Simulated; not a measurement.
# N, r2SCAN50: a self-consistent calculation at fixed positions

Program: an electronic-structure code (development build), plane waves with its own PAW datasets. The system is an isolated atom, molecule or cluster in a periodic box.

## Input

Lengths are in Å, energies in eV and positions fractional. Keys for the starting density, mixing and convergence are left out.

```yaml
crystal:
  lattice:
    - [9.414982, 0.0, 0.0]
    - [0.0, 9.414982, 0.0]
    - [0.0, 0.0, 9.414982]
  atoms:
    - { symbol: "N", position: [0.5, 0.5, 0.5], spin: 3.0 }
kpoints:
  mp_grid: { grid: [1, 1, 1], shift: [0, 0, 0] }
magnetization:
  spin_polarized: true
scf:
  occupations: { method: fermi_dirac }
hamiltonian:
  pseudopotentials: { kind: paw }
  xc: r2scan50
basis:
  ecutwfc: 500
```

## Result

- Free energy: -380.0119 eV per cell, -380.0119 eV per atom (its zero depends on the PAW datasets)
- Valence electrons: 5
- k-points at the start of the run: 1
- Spin: collinear
- Total spin moment of the cell: about 3.0 μB

Electrons near each atom are the smooth valence density's integral over a sphere (radii in Å: N 1.02). The spheres may overlap, only waves up to 11 Å⁻¹ are summed, and the values aren't ionic charges. The spin moments are the program's own, from other spheres that don't overlap.

| Atom | Electrons | Spin moment, μB |
|---|---|---|
| N 1 | 4.07 | 3.00 |

Long-wave Fourier components of the smooth valence density, as its integral over the cell times exp(-iG·r), in electrons:

| h k l | d, Å | Re | Im |
|---|---|---|---|
| 0 0 1 | 9.415 | -4.76 | 0.00 |
| 0 1 0 | 9.415 | -4.76 | 0.00 |
| 1 0 0 | 9.415 | -4.76 | 0.00 |
| 0 1 1 | 6.657 | 4.53 | 0.00 |
| 0 1 -1 | 6.657 | 4.53 | 0.00 |
| 1 0 1 | 6.657 | 4.53 | 0.00 |
| 1 0 -1 | 6.657 | 4.53 | 0.00 |
| 1 1 0 | 6.657 | 4.53 | 0.00 |
| 1 -1 0 | 6.657 | 4.53 | 0.00 |
| 1 1 1 | 5.436 | -4.32 | 0.00 |
| 1 1 -1 | 5.436 | -4.32 | 0.00 |
| 1 -1 1 | 5.436 | -4.32 | 0.00 |
| 1 -1 -1 | 5.436 | -4.32 | 0.00 |
| 0 0 2 | 4.707 | 4.12 | 0.00 |

This state isn't known to be the ground state.
